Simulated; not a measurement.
# PNd, PBE: a self-consistent calculation at fixed positions

Program: an electronic-structure code (development build), plane waves with its own PAW datasets. The cell matches entry 1538156 of the Crystallography Open Database, at 1.007 times its volume per atom.

## Input

Lengths are in Å, energies in eV and positions fractional. Keys for the starting density, mixing and convergence are left out.

```yaml
crystal:
  lattice:
    - [0.0, 2.92595, 2.92595]
    - [2.92595, 0.0, 2.92595]
    - [2.92595, 2.92595, 0.0]
  atoms:
    - { symbol: P, position: [0.5, 0.5, 0.5] }
    - { symbol: Nd, position: [0.0, 0.0, 0.0] }
kpoints:
  mp_grid: { grid: [5, 5, 5], shift: [0.0, 0.0, 0.0] }
magnetization:
  spin_polarized: false
scf:
  occupations: { method: fermi_dirac }
  lower_state_search: "off"
hamiltonian:
  pseudopotentials: { kind: paw }
  xc: pbe
basis:
  ecutwfc: 420
```

## Result

- Free energy: -8088.1449 eV per cell, -4044.0725 eV per atom (its zero depends on the PAW datasets)
- Energy extrapolated to zero smearing: -8087.8415 eV per cell
- Valence electrons: 19
- k-points at the start of the run: 10
- Spin: not polarised

Electrons near each atom are the smooth valence density's integral over a sphere (radii in Å: P 1.39, Nd 1.40). The spheres may overlap, only waves up to 11 Å⁻¹ are summed, and the values aren't ionic charges.

| Atom | Electrons |
|---|---|
| P 1 | 4.54 |
| Nd 2 | 11.49 |

Long-wave Fourier components of the smooth valence density, as its integral over the cell times exp(-iG·r), in electrons:

| h k l | d, Å | Re | Im |
|---|---|---|---|
| 0 0 1 | 3.379 | 5.15 | 0.00 |
| 0 1 0 | 3.379 | 5.15 | 0.00 |
| 1 0 0 | 3.379 | 5.15 | 0.00 |
| 1 1 1 | 3.379 | 5.15 | 0.00 |
| 0 1 1 | 2.926 | 8.01 | 0.00 |
| 1 0 1 | 2.926 | 8.01 | 0.00 |
| 1 1 0 | 2.926 | 8.01 | 0.00 |
| 0 1 -1 | 2.069 | 3.81 | 0.00 |
| 1 0 -1 | 2.069 | 3.81 | 0.00 |
| 1 1 2 | 2.069 | 3.81 | 0.00 |
| 1 2 1 | 2.069 | 3.81 | 0.00 |
| 1 -1 0 | 2.069 | 3.81 | 0.00 |
| 2 1 1 | 2.069 | 3.81 | 0.00 |
| 0 1 2 | 1.764 | 2.21 | 0.00 |

This state isn't known to be the ground state.
